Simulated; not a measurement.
# ErF3, PBE +U: a self-consistent calculation at fixed positions

Program: an electronic-structure code (development build), plane waves with its own PAW datasets. The cell is a known structure type with other elements put in, then strained and with its atoms displaced. It was generated, and needn't be a real material.

## Input

Lengths are in Å, energies in eV and positions fractional. Keys for the starting density, mixing and convergence are left out.

```yaml
crystal:
  lattice:
    - [4.087216, -0.074587, -0.022014]
    - [-0.074587, 4.199619, 0.079854]
    - [-0.022014, 0.079854, 3.99516]
  atoms:
    - { symbol: Er, position: [0.048863, 0.994777, 0.050205], spin: 3.0 }
    - { symbol: F, position: [0.538893, 0.997079, 0.003654] }
    - { symbol: F, position: [0.999463, 0.482187, 0.063849] }
    - { symbol: F, position: [0.029678, 0.045625, 0.558908] }
kpoints:
  mp_grid: { grid: [5, 4, 5], shift: [0.0, 0.5, 0.5] }
magnetization:
  spin_polarized: true
scf:
  occupations: { method: cold, width: 0.0254 }
hamiltonian:
  pseudopotentials: { kind: paw }
  xc: pbe
  hubbard:
    sites: [{ species: Er, l: f, u_eff: 2.71 }]
    projectors: all-electron-ortho-atomic
basis:
  ecutwfc: 420
```

## Result

- Free energy: -14518.4155 eV per cell, -3629.6039 eV per atom (its zero depends on the PAW datasets)
- Energy extrapolated to zero smearing: -14518.4155 eV per cell
- Valence electrons: 43
- k-points at the start of the run: 50
- Spin: collinear
- Total spin moment of the cell: about 3.0 μB

Electrons near each atom are the smooth valence density's integral over a sphere (radii in Å: Er 1.40, F 0.96). The spheres may overlap, only waves up to 11 Å⁻¹ are summed, and the values aren't ionic charges. The spin moments are the program's own, from other spheres that don't overlap.

| Atom | Electrons | Spin moment, μB |
|---|---|---|
| Er 1 | 20.52 | 2.90 |
| F 2 | 6.81 | 0.01 |
| F 3 | 6.78 | 0.01 |
| F 4 | 6.84 | 0.01 |

Eigenvalues of the Hubbard occupation matrices (spin up; spin down):

- Er 1 4f: 1.00 1.00 1.00 1.00 1.00 1.00 1.00; 0.01 0.03 0.03 1.00 1.00 1.00 1.00

Long-wave Fourier components of the smooth valence density, as the integral over the cell of the density times exp(-iG·r), in electrons:

| h k l | d, Å | Re | Im |
|---|---|---|---|
| 0 1 0 | 4.195 | 23.1 | -1.82 |
| 1 0 0 | 4.085 | 22.4 | -4.71 |
| 0 0 1 | 3.993 | 22.0 | -5.50 |
| 1 -1 0 | 2.980 | 8.20 | -2.23 |
| 0 1 1 | 2.950 | 9.58 | 0.93 |
| 1 1 0 | 2.876 | 7.70 | -5.69 |
| 1 0 -1 | 2.870 | 8.39 | 2.45 |
| 1 0 1 | 2.841 | 6.51 | -5.97 |
| 0 1 -1 | 2.838 | 8.42 | 1.92 |
| 1 -1 -1 | 2.429 | -1.26 | -2.73 |
| 1 1 1 | 2.356 | -2.19 | -0.70 |
| 1 -1 1 | 2.350 | -3.61 | -2.46 |
| 1 1 -1 | 2.312 | -1.34 | -0.38 |
| 0 2 0 | 2.098 | 22.7 | -0.46 |

This state isn't known to be the ground state. An open f shell has many self-consistent states, and a run often ends in a higher one.
